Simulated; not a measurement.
# SePb3, PBE0: a self-consistent calculation at fixed positions

Program: an electronic-structure code (development build), plane waves with its own PAW datasets. The cell is a known structure type with other elements put in, then strained and with its atoms displaced. It was generated, and needn't be a real material.

## Input

Lengths are in Å, energies in eV and positions fractional. Keys for the starting density, mixing and convergence are left out.

```yaml
crystal:
  lattice:
    - [4.706607, 0.071548, 0.061831]
    - [0.071548, 4.72581, -0.046925]
    - [0.061831, -0.046925, 4.662825]
  atoms:
    - { symbol: Se, position: [0.010454, 0.01882, 0.013848] }
    - { symbol: Pb, position: [0.982291, 0.473099, 0.506795] }
    - { symbol: Pb, position: [0.540982, 0.964076, 0.508713] }
    - { symbol: Pb, position: [0.494578, 0.505475, 0.977423] }
kpoints:
  mp_grid: { grid: [2, 2, 2], shift: [0, 0, 0] }
magnetization:
  spin_polarized: false
scf:
  occupations: { method: cold, width: 0.0251 }
hamiltonian:
  pseudopotentials: { kind: paw }
  xc: pbe0
basis:
  ecutwfc: 420
```

## Result

The hybrid ran on the mesh above. Its free energy and density were then corrected to a 4×4×4 mesh, by adding the change that a PBE run showed between the two meshes.

- Free energy: -41191.1095 eV per cell, -10297.7774 eV per atom (its zero depends on the PAW datasets)
- Valence electrons: 58
- k-points at the start of the run: 8
- Spin: not polarised

Electrons near each atom are the smooth valence density's integral over a sphere (radii in Å: Se 1.40, Pb 1.40). The spheres may overlap, only waves up to 11 Å⁻¹ are summed, and the values aren't ionic charges.

| Atom | Electrons |
|---|---|
| Se 1 | 14.89 |
| Pb 2 | 12.00 |
| Pb 3 | 12.01 |
| Pb 4 | 11.99 |

Long-wave Fourier components of the smooth valence density, as its integral over the cell times exp(-iG·r), in electrons:

| h k l | d, Å | Re | Im |
|---|---|---|---|
| 0 1 0 | 4.723 | 2.76 | -0.66 |
| 1 0 0 | 4.704 | 3.21 | 2.59 |
| 0 0 1 | 4.661 | 2.83 | 1.32 |
| 1 1 0 | 3.385 | 3.51 | -4.18 |
| 1 0 1 | 3.356 | 3.01 | -6.35 |
| 0 1 -1 | 3.352 | 3.68 | 0.54 |
| 0 1 1 | 3.284 | 3.29 | -3.58 |
| 1 -1 0 | 3.283 | 4.34 | 5.41 |
| 1 0 -1 | 3.267 | 3.42 | -1.77 |
| 1 1 1 | 2.745 | 29.9 | -0.79 |
| 1 1 -1 | 2.733 | 29.9 | 0.35 |
| 1 -1 1 | 2.727 | 29.2 | -3.05 |
| 1 -1 -1 | 2.643 | 28.7 | -1.86 |
| 0 2 0 | 2.362 | 24.6 | 1.73 |

This state isn't known to be the ground state.
